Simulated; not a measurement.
# TeDy2O2, LDA: a self-consistent calculation at fixed positions

Program: an electronic-structure code (development build), plane waves with its own PAW datasets. The cell is a known structure type with other elements put in, at an estimated volume. It was generated, and needn't be a real material.

## Input

Lengths are in Å, energies in eV and positions fractional. Keys for the starting density, mixing and convergence are left out.

```yaml
crystal:
  lattice:
    - [0.0, 4.01194533, 0.0]
    - [4.01194533, 0.0, 0.0]
    - [2.00597216, 2.00597216, -6.36287023]
  atoms:
    - { symbol: Te, position: [0.0, 0.0, 0.0] }
    - { symbol: Dy, position: [0.34138, 0.34138, 0.31724], spin: 5, spin_axis: [0.28794, 0.28794, -0.91334] }
    - { symbol: Dy, position: [0.65862, 0.65862, 0.68276], spin: -5, spin_axis: [0.28794, 0.28794, -0.91334] }
    - { symbol: O, position: [0.25, 0.75, 0.5] }
    - { symbol: O, position: [0.75, 0.25, 0.5] }
kpoints:
  mp_grid: { grid: [5, 5, 3], shift: [0.0, 0.0, 0.5] }
magnetization:
  noncollinear: true
  spin_orbit: false
scf:
  occupations: { method: fermi_dirac, width: 0.018 }
hamiltonian:
  pseudopotentials: { kind: paw }
  xc: lda
basis:
  ecutwfc: 420
```

## Result

- Free energy: -28727.2820 eV per cell, -5745.4564 eV per atom (its zero depends on the PAW datasets)
- Energy extrapolated to zero smearing: -28727.2621 eV per cell
- Valence electrons: 68
- k-points at the start of the run: 24
- Spin: spinor wavefunctions
- Total spin moment of the cell: about (0.0, 0.0, 0.0) μB

Electrons near each atom are the smooth valence density's integral over a sphere (radii in Å: Te 1.40, Dy 1.40, O 0.95). The spheres may overlap, only waves up to 11 Å⁻¹ are summed, and the values aren't ionic charges. The spin moments are the program's own, under a smooth weight round each atom that overlaps its neighbours', so an atom can show some of a neighbour's spin and they needn't add up to the total.

| Atom | Electrons | Spin moment (x, y, z), μB |
|---|---|---|
| Te 1 | 14.15 | 0.00, 0.00, 0.00 |
| Dy 2 | 17.78 | -1.34, -1.34, 4.25 |
| Dy 3 | 17.78 | 1.34, 1.34, -4.25 |
| O 4 | 5.64 | 0.00, 0.00, 0.00 |
| O 5 | 5.64 | 0.00, 0.00, 0.00 |

Long-wave Fourier components of the smooth valence density, as its integral over the cell times exp(-iG·r), in electrons:

| h k l | d, Å | Re | Im |
|---|---|---|---|
| 0 0 1 | 6.363 | -11.8 | 0.00 |
| 0 1 0 | 3.826 | -4.42 | 0.00 |
| 0 1 1 | 3.826 | -4.40 | 0.00 |
| 1 0 0 | 3.826 | -4.42 | 0.00 |
| 1 0 1 | 3.826 | -4.40 | 0.00 |
| 0 0 2 | 3.181 | 1.93 | 0.00 |
| 0 1 2 | 2.915 | 33.5 | 0.00 |
| 0 1 -1 | 2.915 | 33.5 | 0.00 |
| 1 0 2 | 2.915 | 33.5 | 0.00 |
| 1 0 -1 | 2.915 | 33.5 | 0.00 |
| 1 1 1 | 2.837 | 24.3 | 0.00 |
| 1 -1 0 | 2.837 | 24.3 | 0.00 |
| 1 1 0 | 2.591 | 7.04 | 0.00 |
| 1 1 2 | 2.591 | 7.03 | 0.00 |

A later search on this cell and these settings reached a state 15 meV per atom lower, so the state above isn't the ground state. An open f shell has many self-consistent states, and a run often ends in a higher one.
